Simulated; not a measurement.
# SrAg, a composed functional: a self-consistent calculation at fixed positions

Program: an electronic-structure code (development build), plane waves with its own PAW datasets. The cell is a known structure type with other elements put in, at an estimated volume, with no exact symmetry. It was generated, and needn't be a real material.

## Input

Lengths are in Å, energies in eV and positions fractional. Keys for the starting density, mixing and convergence are left out.

```yaml
crystal:
  lattice:
    - [3.77414987, -0.02289088, -0.02277255]
    - [-0.02289088, 3.90501618, 0.06696441]
    - [-0.02277255, 0.06696441, 3.79788628]
  atoms:
    - { symbol: Sr, position: [0.993389, 0.996329, 0.017503] }
    - { symbol: Ag, position: [0.519405, 0.505336, 0.520563] }
kpoints:
  mp_grid: { grid: [5, 5, 5], shift: [0.5, 0.5, 0.5] }
magnetization:
  spin_polarized: false
scf:
  occupations: { method: fermi_dirac }
  lower_state_search: "off"
hamiltonian:
  pseudopotentials: { kind: paw }
  xc: { exchange: { rpw86: 0.19, slater: 0.81 }, correlation: pbe }
basis:
  ecutwfc: 420
```

## Result

- Free energy: -10884.9312 eV per cell, -5442.4656 eV per atom (its zero depends on the PAW datasets)
- Energy extrapolated to zero smearing: -10884.9170 eV per cell
- Valence electrons: 29
- k-points at the start of the run: 63
- Spin: not polarised

Electrons near each atom are the smooth valence density's integral over a sphere (radii in Å: Sr 1.40, Ag 1.40). The spheres may overlap, only waves up to 11 Å⁻¹ are summed, and the values aren't ionic charges.

| Atom | Electrons |
|---|---|
| Sr 1 | 8.04 |
| Ag 2 | 17.99 |

Long-wave Fourier components of the smooth valence density, as its integral over the cell times exp(-iG·r), in electrons:

| h k l | d, Å | Re | Im |
|---|---|---|---|
| 0 1 0 | 3.903 | -8.80 | 0.64 |
| 0 0 1 | 3.796 | -8.65 | 1.24 |
| 1 0 0 | 3.774 | -8.62 | 2.02 |
| 0 1 1 | 2.770 | 15.8 | -2.28 |
| 1 -1 0 | 2.729 | 15.7 | -0.96 |
| 1 1 0 | 2.697 | 15.4 | -1.53 |
| 1 0 -1 | 2.692 | 15.5 | 0.68 |
| 0 1 -1 | 2.675 | 15.3 | 1.62 |
| 1 0 1 | 2.661 | 15.0 | -3.11 |
| 1 -1 -1 | 2.251 | -6.57 | 0.00 |
| 1 1 1 | 2.215 | -6.09 | 2.51 |
| 1 1 -1 | 2.183 | -6.43 | 0.74 |
| 1 -1 1 | 2.182 | -6.19 | 1.74 |
| 0 2 0 | 1.952 | 10.2 | -0.44 |

This state isn't known to be the ground state.
